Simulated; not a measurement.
# Ni3Se4Cs3Fe3Sb2, PBE: a self-consistent calculation at fixed positions

Program: an electronic-structure code (development build), plane waves with its own PAW datasets. The cell is a stack of two films. It was generated, and needn't be a real material.

## Input

Lengths are in Å, energies in eV and positions fractional. Keys for the starting density, mixing and convergence are left out.

```yaml
crystal:
  lattice:
    - [6.098064, 0.006709, -0.022195]
    - [-2.982693, -5.328487, -0.024425]
    - [-0.041693, 0.077071, 11.524767]
  atoms:
    - { symbol: Ni, position: [0.175763, 0.54146, 0.154352] }
    - { symbol: Ni, position: [0.689702, 0.253497, 0.226368] }
    - { symbol: Ni, position: [0.603961, 0.745742, 0.071636] }
    - { symbol: Se, position: [0.891242, 0.7014, 0.177044] }
    - { symbol: Se, position: [0.334545, 0.240249, 0.095748] }
    - { symbol: Se, position: [0.775557, 0.154127, 0.040246] }
    - { symbol: Se, position: [0.515673, 0.825589, 0.281194] }
    - { symbol: Cs, position: [0.690168, 0.848251, 0.738021] }
    - { symbol: Fe, position: [0.025432, 0.962497, 0.430578] }
    - { symbol: Fe, position: [0.469953, 0.456285, 0.414666] }
    - { symbol: Fe, position: [0.52782, 0.03772, 0.406555] }
    - { symbol: Sb, position: [0.979096, 0.482917, 0.854664] }
    - { symbol: Sb, position: [0.319417, 0.14535, 0.561354] }
    - { symbol: Cs, position: [0.994233, 0.468841, 0.577998] }
    - { symbol: Cs, position: [0.394959, 0.200926, 0.861814] }
kpoints:
  mp_grid: { grid: [4, 4, 2], shift: [0.5, 0.0, 0.0] }
magnetization:
  spin_polarized: false
scf:
  occupations: { method: fermi_dirac }
  lower_state_search: "off"
hamiltonian:
  pseudopotentials: { kind: paw }
  xc: pbe
basis:
  ecutwfc: 420
```

## Result

- Free energy: -82808.5970 eV per cell, -5520.5731 eV per atom (its zero depends on the PAW datasets)
- Energy extrapolated to zero smearing: -82808.1982 eV per cell
- Valence electrons: 223
- k-points at the start of the run: 16
- Spin: not polarised

Electrons near each atom are the smooth valence density's integral over a sphere (radii in Å: Ni 1.38, Se 1.40, Cs 1.40, Fe 1.40, Sb 1.40). The spheres may overlap, only waves up to 11 Å⁻¹ are summed, and the values aren't ionic charges.

| Atom | Electrons |
|---|---|
| Ni 1 | 17.49 |
| Ni 2 | 17.66 |
| Ni 3 | 17.77 |
| Se 4 | 15.05 |
| Se 5 | 14.95 |
| Se 6 | 15.12 |
| Se 7 | 15.75 |
| Cs 8 | 6.71 |
| Fe 9 | 15.48 |
| Fe 10 | 15.33 |
| Fe 11 | 16.29 |
| Sb 12 | 13.10 |
| Sb 13 | 13.60 |
| Cs 14 | 6.74 |
| Cs 15 | 6.84 |

Long-wave Fourier components of the smooth valence density, as its integral over the cell times exp(-iG·r), in electrons:

| h k l | d, Å | Re | Im |
|---|---|---|---|
| 0 0 1 | 11.524 | 12.5 | -69.5 |
| 0 0 2 | 5.762 | 8.31 | -18.5 |
| 0 1 0 | 5.325 | 2.99 | -12.7 |
| 1 0 0 | 5.317 | -27.3 | 12.3 |
| 1 -1 0 | 5.266 | -8.26 | 1.62 |
| 0 1 -1 | 4.859 | -34.1 | 6.65 |
| 1 0 -1 | 4.852 | -1.63 | -5.90 |
| 0 1 1 | 4.809 | -14.6 | 1.32 |
| 1 0 1 | 4.805 | 22.3 | 46.0 |
| 1 -1 1 | 4.790 | -6.56 | 28.6 |
| 1 -1 -1 | 4.789 | -22.4 | 18.2 |
| 0 1 -2 | 3.937 | 15.5 | -33.8 |
| 1 0 -2 | 3.933 | -1.04 | -4.92 |
| 1 -1 2 | 3.888 | 36.6 | -8.56 |

This state isn't known to be the ground state.
